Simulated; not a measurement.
# Tb2Mg4In4F, r2SCAN: a self-consistent calculation at fixed positions

Program: an electronic-structure code (development build), plane waves with its own PAW datasets. The cell is a crystal's, with a point defect. It was generated, and needn't be a real material.

## Input

Lengths are in Å, energies in eV and positions fractional. Keys for the starting density, mixing and convergence are left out.

```yaml
crystal:
  lattice:
    - [6.636475, 3.762364, -0.157022]
    - [-2.351362, 4.003472, 0.054717]
    - [-0.166398, 0.003234, 7.207852]
  atoms:
    - { symbol: Tb, position: [0.048592, 0.967304, 0.987992] }
    - { symbol: Tb, position: [0.461241, 0.455619, 0.06133] }
    - { symbol: Mg, position: [0.191386, 0.557574, 0.64889] }
    - { symbol: Mg, position: [0.696679, 0.058158, 0.63101] }
    - { symbol: Mg, position: [0.328367, 0.96211, 0.397453] }
    - { symbol: Mg, position: [0.799204, 0.477511, 0.351073] }
    - { symbol: In, position: [0.167597, 0.499075, 0.272827] }
    - { symbol: In, position: [0.696928, 0.029091, 0.276308] }
    - { symbol: In, position: [0.312378, 0.998325, 0.742721] }
    - { symbol: In, position: [0.838212, 0.477898, 0.75203] }
    - { symbol: F, position: [0.0297, 0.03551, 0.466855] }
kpoints:
  mp_grid: { grid: [3, 4, 3], shift: [0.0, 0.0, 0.5] }
magnetization:
  spin_polarized: false
scf:
  occupations: { method: fermi_dirac }
  lower_state_search: standard
hamiltonian:
  pseudopotentials: { kind: paw }
  xc: r2scan
basis:
  ecutwfc: 500
```

## Result

- Free energy: -50862.0527 eV per cell, -4623.8230 eV per atom (its zero depends on the PAW datasets)
- Energy extrapolated to zero smearing: -50861.8346 eV per cell
- Valence electrons: 137
- k-points at the start of the run: 19
- Spin: not polarised

Electrons near each atom are the smooth valence density's integral over a sphere (radii in Å: Tb 1.40, Mg 1.40, In 1.40, F 0.96). The spheres may overlap, only waves up to 11 Å⁻¹ are summed, and the values aren't ionic charges.

| Atom | Electrons |
|---|---|
| Tb 1 | 16.81 |
| Tb 2 | 16.78 |
| Mg 3 | 9.22 |
| Mg 4 | 9.14 |
| Mg 5 | 9.14 |
| Mg 6 | 9.24 |
| In 7 | 11.72 |
| In 8 | 11.75 |
| In 9 | 11.83 |
| In 10 | 11.63 |
| F 11 | 6.66 |

Long-wave Fourier components of the smooth valence density, as its integral over the cell times exp(-iG·r), in electrons:

| h k l | d, Å | Re | Im |
|---|---|---|---|
| 1 0 0 | 7.623 | 8.75 | -9.84 |
| 0 0 1 | 7.202 | -2.31 | -5.01 |
| 1 0 -1 | 5.343 | -6.32 | -12.5 |
| 1 0 1 | 5.133 | -0.67 | -0.30 |
| 0 1 0 | 4.641 | 6.21 | -4.90 |
| 1 -1 0 | 3.990 | -6.02 | -7.71 |
| 0 1 1 | 3.943 | -9.91 | 6.49 |
| 1 1 0 | 3.939 | 15.0 | 3.58 |
| 0 1 -1 | 3.861 | -5.03 | -5.90 |
| 2 0 0 | 3.812 | -16.5 | -1.53 |
| 0 0 2 | 3.601 | -9.28 | -0.36 |
| 1 -1 -1 | 3.553 | 19.1 | 0.02 |
| 1 1 -1 | 3.457 | 9.20 | 8.51 |
| 1 1 1 | 3.454 | 31.8 | 2.29 |

This state isn't known to be the ground state.
